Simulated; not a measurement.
# Ga2Sm2Zn2Te6, PBE: a self-consistent calculation at fixed positions

Program: an electronic-structure code (development build), plane waves with its own PAW datasets. The cell is a slab in vacuum. It was generated, and needn't be a real material.

## Input

Lengths are in Å, energies in eV and positions fractional. Keys for the starting density, mixing and convergence are left out.

```yaml
crystal:
  lattice:
    - [17.441708, 0.0, 0.0]
    - [-0.560484, -10.954038, 0.0]
    - [0.0, 0.0, 11.669832]
  atoms:
    - { symbol: Ga, position: [0.848976, 0.753008, 0.030986] }
    - { symbol: Ga, position: [0.329616, 0.238354, 0.019851] }
    - { symbol: Sm, position: [0.087256, 0.002101, 0.027678] }
    - { symbol: Sm, position: [0.091532, 0.486254, 0.032279] }
    - { symbol: Zn, position: [0.607542, 0.756113, 0.052827] }
    - { symbol: Zn, position: [0.007751, 0.242014, 0.15829] }
    - { symbol: Te, position: [0.68283, 0.945416, 0.118515] }
    - { symbol: Te, position: [0.935656, 0.447175, 0.105884] }
    - { symbol: Te, position: [0.931328, 0.054985, 0.103544] }
    - { symbol: Te, position: [0.680128, 0.546276, 0.111668] }
    - { symbol: Te, position: [0.481585, 0.733033, 0.150828] }
    - { symbol: Te, position: [0.128712, 0.253285, 0.070717] }
kpoints:
  mp_grid: { grid: [1, 2, 1], shift: [0.5, 0.0, 0.0] }
magnetization:
  spin_polarized: false
scf:
  occupations: { method: fermi_dirac }
  lower_state_search: "off"
hamiltonian:
  pseudopotentials: { kind: paw }
  xc: pbe
basis:
  ecutwfc: 420
```

## Result

- Free energy: -72557.6152 eV per cell, -6046.4679 eV per atom (its zero depends on the PAW datasets)
- Energy extrapolated to zero smearing: -72556.4262 eV per cell
- Valence electrons: 178
- k-points at the start of the run: 2
- Spin: not polarised

Electrons near each atom are the smooth valence density's integral over a sphere (radii in Å: Ga 1.40, Sm 1.40, Zn 1.40, Te 1.40). The spheres may overlap, only waves up to 11 Å⁻¹ are summed, and the values aren't ionic charges.

| Atom | Electrons |
|---|---|
| Ga 1 | 11.39 |
| Ga 2 | 11.42 |
| Sm 3 | 13.76 |
| Sm 4 | 13.83 |
| Zn 5 | 11.23 |
| Zn 6 | 11.43 |
| Te 7 | 13.99 |
| Te 8 | 14.11 |
| Te 9 | 14.15 |
| Te 10 | 13.92 |
| Te 11 | 14.01 |
| Te 12 | 14.41 |

Long-wave Fourier components of the smooth valence density, as its integral over the cell times exp(-iG·r), in electrons:

| h k l | d, Å | Re | Im |
|---|---|---|---|
| 1 0 0 | 17.419 | 40.7 | 18.2 |
| 0 0 1 | 11.670 | 142 | -81.9 |
| 0 1 0 | 10.954 | -0.10 | -2.17 |
| 1 0 1 | 9.695 | 55.6 | -3.12 |
| 1 0 -1 | 9.695 | 17.3 | 22.7 |
| 1 -1 0 | 9.494 | 44.5 | 47.8 |
| 1 1 0 | 9.066 | -40.9 | -46.5 |
| 2 0 0 | 8.710 | 30.3 | -28.2 |
| 0 1 1 | 7.987 | 0.78 | -1.82 |
| 0 1 -1 | 7.987 | -0.32 | -3.75 |
| 1 -1 1 | 7.365 | 75.1 | 17.1 |
| 1 -1 -1 | 7.365 | 4.89 | 43.7 |
| 1 1 1 | 7.160 | -70.7 | -18.8 |
| 1 1 -1 | 7.160 | -4.74 | -41.5 |

This state isn't known to be the ground state.
